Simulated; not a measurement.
# ReCaSr2O6, PBE +U: a self-consistent calculation at fixed positions

Program: an electronic-structure code (development build), plane waves with its own PAW datasets. The cell is a known structure type with other elements put in, at an estimated volume. It was generated, and needn't be a real material.

## Input

Lengths are in Å, energies in eV and positions fractional. Keys for the starting density, mixing and convergence are left out.

```yaml
crystal:
  lattice:
    - [0.0, 4.18324295, 4.18324295]
    - [4.18324295, 0.0, 4.18324295]
    - [4.18324295, 4.18324295, 0.0]
  atoms:
    - { symbol: Re, position: [0.0, 0.0, 0.0], spin: 1.0 }
    - { symbol: Ca, position: [0.5, 0.5, 0.5] }
    - { symbol: Sr, position: [0.25, 0.25, 0.25] }
    - { symbol: Sr, position: [0.75, 0.75, 0.75] }
    - { symbol: O, position: [0.772515848, 0.227484152, 0.227484152] }
    - { symbol: O, position: [0.227484152, 0.772515848, 0.772515848] }
    - { symbol: O, position: [0.227484152, 0.772515848, 0.227484152] }
    - { symbol: O, position: [0.772515848, 0.227484152, 0.772515848] }
    - { symbol: O, position: [0.227484152, 0.227484152, 0.772515848] }
    - { symbol: O, position: [0.772515848, 0.772515848, 0.227484152] }
kpoints:
  mp_grid: { grid: [4, 4, 4], shift: [0.0, 0.0, 0.0] }
magnetization:
  spin_polarized: true
scf:
  occupations: { method: gaussian, width: 0.0594 }
hamiltonian:
  pseudopotentials: { kind: paw }
  xc: pbe
  hubbard:
    projectors: all-electron-ortho-atomic
    sites: [{ species: Re, l: d, u_eff: 3.74 }]
basis:
  ecutwfc: 420
```

## Result

- Free energy: -23183.4033 eV per cell, -2318.3403 eV per atom (its zero depends on the PAW datasets)
- Energy extrapolated to zero smearing: -23183.4033 eV per cell
- Valence electrons: 81
- k-points at the start of the run: 36 (the crystal's symmetry wasn't imposed)
- Spin: collinear
- Total spin moment of the cell: about 1.0 μB

Electrons near each atom are the smooth valence density's integral over a sphere (radii in Å: Re 1.40, Ca 1.40, Sr 1.40, O 0.95). The spheres may overlap, only waves up to 11 Å⁻¹ are summed, and the values aren't ionic charges. The spin moments are the program's own, from other spheres that don't overlap.

| Atom | Electrons | Spin moment, μB |
|---|---|---|
| Re 1 | 14.83 | 0.46 |
| Ca 2 | 8.80 | 0.01 |
| Sr 3 | 7.93 | 0.01 |
| Sr 4 | 7.93 | 0.01 |
| O 5 | 5.73 | 0.01 |
| O 6 | 5.73 | 0.01 |
| O 7 | 5.73 | 0.01 |
| O 8 | 5.73 | 0.01 |
| O 9 | 5.73 | 0.01 |
| O 10 | 5.73 | 0.01 |

Eigenvalues of the Hubbard occupation matrices (spin up; spin down):

- Re 1 5d: 0.44 0.44 0.46 0.46 0.94; 0.33 0.38 0.38 0.43 0.43

Long-wave Fourier components of the smooth valence density, as its integral over the cell times exp(-iG·r), in electrons:

| h k l | d, Å | Re | Im |
|---|---|---|---|
| 0 0 1 | 4.830 | 8.26 | 0.00 |
| 0 1 0 | 4.830 | 8.25 | 0.00 |
| 1 0 0 | 4.830 | 8.26 | 0.00 |
| 1 1 1 | 4.830 | 8.26 | 0.00 |
| 0 1 1 | 4.183 | 16.0 | 0.00 |
| 1 0 1 | 4.183 | 16.0 | 0.00 |
| 1 1 0 | 4.183 | 16.0 | 0.00 |
| 0 1 -1 | 2.958 | 14.2 | 0.00 |
| 1 0 -1 | 2.958 | 14.3 | 0.00 |
| 1 1 2 | 2.958 | 14.3 | 0.00 |
| 1 2 1 | 2.958 | 14.2 | 0.00 |
| 1 -1 0 | 2.958 | 14.2 | 0.00 |
| 2 1 1 | 2.958 | 14.3 | 0.00 |
| 0 1 2 | 2.523 | 0.68 | 0.00 |

This state isn't known to be the ground state.
